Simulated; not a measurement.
# CuZr2Sb3, PBE0: a self-consistent calculation at fixed positions

Program: an electronic-structure code (development build), plane waves with its own PAW datasets. The cell matches entry 1526689 of the Crystallography Open Database, at 1.004 times its volume per atom.

## Input

Lengths are in Å, energies in eV and positions fractional. Keys for the starting density, mixing and convergence are left out.

```yaml
crystal:
  lattice:
    - [3.946309, 0.0, 0.0]
    - [0.0, 3.946309, 0.0]
    - [0.0, 0.0, 8.710141]
  atoms:
    - { symbol: Cu, position: [0.0, 0.0, 0.0] }
    - { symbol: Zr, position: [0.0, 0.5, 0.7365] }
    - { symbol: Zr, position: [0.5, 0.0, 0.2635] }
    - { symbol: Sb, position: [0.5, 0.5, 0.0] }
    - { symbol: Sb, position: [0.0, 0.5, 0.3835] }
    - { symbol: Sb, position: [0.5, 0.0, 0.6165] }
kpoints:
  mp_grid: { grid: [3, 3, 1], shift: [0, 0, 0] }
magnetization:
  spin_polarized: false
scf:
  occupations: { method: fermi_dirac }
hamiltonian:
  pseudopotentials: { kind: paw }
  xc: pbe0
basis:
  ecutwfc: 420
```

## Result

The hybrid ran on the mesh above. Its free energy and density were then corrected to a 5×5×2 mesh, by adding the change that a PBE run showed between the two meshes.

- Free energy: -34462.9989 eV per cell, -5743.8331 eV per atom (its zero depends on the PAW datasets)
- Valence electrons: 88
- k-points at the start of the run: 3
- Spin: not polarised

Electrons near each atom are the smooth valence density's integral over a sphere (radii in Å: Cu 1.40, Zr 1.40, Sb 1.40). The spheres may overlap, only waves up to 11 Å⁻¹ are summed, and the values aren't ionic charges.

| Atom | Electrons |
|---|---|
| Cu 1 | 18.46 |
| Zr 2 | 9.91 |
| Zr 3 | 9.91 |
| Sb 4 | 13.21 |
| Sb 5 | 13.20 |
| Sb 6 | 13.20 |

Long-wave Fourier components of the smooth valence density, as its integral over the cell times exp(-iG·r), in electrons:

| h k l | d, Å | Re | Im |
|---|---|---|---|
| 0 0 1 | 8.710 | 9.68 | 0.00 |
| 0 0 2 | 4.355 | 14.1 | 0.00 |
| 0 1 0 | 3.946 | 5.28 | 0.00 |
| 1 0 0 | 3.946 | 5.28 | 0.00 |
| 0 1 1 | 3.595 | 5.48 | -0.41 |
| 0 1 -1 | 3.595 | 5.48 | 0.41 |
| 1 0 1 | 3.595 | 5.48 | 0.41 |
| 1 0 -1 | 3.595 | 5.48 | -0.41 |
| 0 1 2 | 2.924 | 5.79 | -15.3 |
| 0 1 -2 | 2.924 | 5.79 | 15.3 |
| 1 0 2 | 2.924 | 5.79 | 15.3 |
| 1 0 -2 | 2.924 | 5.79 | -15.3 |
| 0 0 3 | 2.903 | 36.0 | 0.00 |
| 1 1 0 | 2.791 | -4.81 | 0.00 |

This state isn't known to be the ground state.
